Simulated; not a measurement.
# H8S4, a composed functional: a self-consistent calculation at fixed positions

Program: an electronic-structure code (development build), plane waves with its own PAW datasets. The cell is strained, with displaced atoms. It was generated, and needn't be a real material.

## Input

Lengths are in Å, energies in eV and positions fractional. Keys for the starting density, mixing and convergence are left out.

```yaml
crystal:
  lattice:
    - [-2.740352, 2.840001, 5.800526]
    - [2.816276, -2.542193, 5.689584]
    - [2.917477, 2.830259, 0.093433]
  atoms:
    - { symbol: H, position: [0.119619, 0.132907, 0.492288] }
    - { symbol: H, position: [0.112947, 0.640298, 0.984092] }
    - { symbol: H, position: [0.642628, 0.10617, 0.990928] }
    - { symbol: H, position: [0.636971, 0.62155, 0.521984] }
    - { symbol: H, position: [0.391642, 0.380303, 0.501393] }
    - { symbol: H, position: [0.381282, 0.868306, 0.026458] }
    - { symbol: H, position: [0.867492, 0.376267, 0.980349] }
    - { symbol: H, position: [0.860559, 0.879794, 0.517608] }
    - { symbol: S, position: [0.012646, 0.978766, 0.001483] }
    - { symbol: S, position: [0.004126, 0.47905, 0.512041] }
    - { symbol: S, position: [0.488255, 0.979866, 0.507643] }
    - { symbol: S, position: [0.492104, 0.494814, 0.009482] }
kpoints:
  mp_grid: { grid: [3, 3, 5], shift: [0.5, 0.0, 0.5] }
magnetization:
  spin_polarized: false
scf:
  occupations: { method: cold, width: 0.0481 }
  lower_state_search: "off"
hamiltonian:
  pseudopotentials: { kind: paw }
  xc: { exchange: { rpbe: 0.4, b88: 0.6 }, correlation: lda }
basis:
  ecutwfc: 420
```

## Result

- Free energy: -3804.8895 eV per cell, -317.0741 eV per atom (its zero depends on the PAW datasets)
- Energy extrapolated to zero smearing: -3804.8895 eV per cell
- Valence electrons: 32
- k-points at the start of the run: 23
- Spin: not polarised

Electrons near each atom are the smooth valence density's integral over a sphere (radii in Å: H 0.66, S 1.32). The spheres may overlap, only waves up to 11 Å⁻¹ are summed, and the values aren't ionic charges.

| Atom | Electrons |
|---|---|
| H 1 | 0.43 |
| H 2 | 0.43 |
| H 3 | 0.41 |
| H 4 | 0.42 |
| H 5 | 0.42 |
| H 6 | 0.42 |
| H 7 | 0.42 |
| H 8 | 0.41 |
| S 9 | 4.85 |
| S 10 | 4.85 |
| S 11 | 4.85 |
| S 12 | 4.85 |

Long-wave Fourier components of the smooth valence density, as the integral over the cell of the density times exp(-iG·r), in electrons:

| h k l | d, Å | Re | Im |
|---|---|---|---|
| 1 0 0 | 6.499 | 0.00 | -0.77 |
| 0 1 0 | 6.327 | 0.00 | 0.59 |
| 1 1 0 | 5.739 | 0.15 | -0.80 |
| 0 0 1 | 4.059 | 0.00 | 0.44 |
| 1 -1 0 | 3.865 | -0.02 | 0.15 |
| 0 1 1 | 3.500 | 0.06 | 0.39 |
| 2 1 0 | 3.469 | -0.20 | -0.01 |
| 1 0 -1 | 3.444 | 0.29 | -0.49 |
| 1 0 1 | 3.442 | -0.15 | 0.28 |
| 1 2 0 | 3.390 | -0.15 | 0.03 |
| 1 1 1 | 3.389 | 12.0 | 0.79 |
| 0 1 -1 | 3.339 | 0.06 | 0.59 |
| 2 0 0 | 3.250 | 11.3 | 0.11 |
| 1 1 -1 | 3.244 | 11.4 | 1.86 |

This state isn't known to be the ground state.
